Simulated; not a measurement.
# Ag8S4, r2SCAN: a self-consistent calculation at fixed positions

Program: an electronic-structure code (development build), plane waves with its own PAW datasets. The cell matches entry 9011414 of the Crystallography Open Database, at 0.998 times its volume per atom.

## Input

Lengths are in Å, energies in eV and positions fractional. Keys for the starting density, mixing and convergence are left out.

```yaml
crystal:
  lattice:
    - [4.2278, 0.0, 0.0]
    - [0.0, 6.906406, 0.0]
    - [-1.309079, 0.0, 7.756213]
  atoms:
    - { symbol: Ag, position: [0.758, 0.015, 0.305] }
    - { symbol: Ag, position: [0.742, 0.515, 0.195] }
    - { symbol: Ag, position: [0.242, 0.985, 0.695] }
    - { symbol: Ag, position: [0.258, 0.485, 0.805] }
    - { symbol: Ag, position: [0.285, 0.32, 0.435] }
    - { symbol: Ag, position: [0.215, 0.82, 0.065] }
    - { symbol: Ag, position: [0.715, 0.68, 0.565] }
    - { symbol: Ag, position: [0.785, 0.18, 0.935] }
    - { symbol: S, position: [0.359, 0.239, 0.134] }
    - { symbol: S, position: [0.141, 0.739, 0.366] }
    - { symbol: S, position: [0.641, 0.761, 0.866] }
    - { symbol: S, position: [0.859, 0.261, 0.634] }
kpoints:
  mp_grid: { grid: [4, 3, 3], shift: [0.5, 0.0, 0.0] }
magnetization:
  spin_polarized: false
scf:
  occupations: { method: gaussian, width: 0.0117 }
  lower_state_search: "off"
hamiltonian:
  pseudopotentials: { kind: paw }
  xc: r2scan
total_charge: 1
basis:
  ecutwfc: 500
```

## Result

- Free energy: -64467.8002 eV per cell, -5372.3167 eV per atom (its zero depends on the PAW datasets)
- Energy extrapolated to zero smearing: -64467.7997 eV per cell
- Valence electrons: 175
- k-points at the start of the run: 12
- Spin: not polarised

Electrons near each atom are the smooth valence density's integral over a sphere (radii in Å: Ag 1.40, S 1.32). The spheres may overlap, only waves up to 11 Å⁻¹ are summed, and the values aren't ionic charges.

| Atom | Electrons |
|---|---|
| Ag 1 | 17.96 |
| Ag 2 | 17.96 |
| Ag 3 | 17.96 |
| Ag 4 | 17.96 |
| Ag 5 | 17.97 |
| Ag 6 | 17.97 |
| Ag 7 | 17.97 |
| Ag 8 | 17.97 |
| S 9 | 5.31 |
| S 10 | 5.31 |
| S 11 | 5.31 |
| S 12 | 5.31 |

Long-wave Fourier components of the smooth valence density, as its integral over the cell times exp(-iG·r), in electrons:

| h k l | d, Å | Re | Im |
|---|---|---|---|
| 0 1 1 | 5.158 | 4.33 | 0.00 |
| 0 1 -1 | 5.158 | 4.33 | 0.00 |
| 1 0 -1 | 3.957 | -19.5 | 0.00 |
| 0 0 2 | 3.878 | -6.75 | 0.00 |
| 1 1 0 | 3.569 | 7.44 | 0.00 |
| 1 -1 0 | 3.569 | 7.44 | 0.00 |
| 0 2 0 | 3.453 | 6.35 | 0.00 |
| 1 0 1 | 3.441 | 27.7 | 0.00 |
| 1 1 -1 | 3.433 | 26.3 | 0.00 |
| 1 -1 -1 | 3.433 | -26.3 | 0.00 |
| 0 1 2 | 3.381 | 26.9 | 0.00 |
| 0 1 -2 | 3.381 | -26.9 | 0.00 |
| 0 2 1 | 3.155 | 5.67 | 0.00 |
| 0 2 -1 | 3.155 | -5.67 | 0.00 |

This state isn't known to be the ground state.
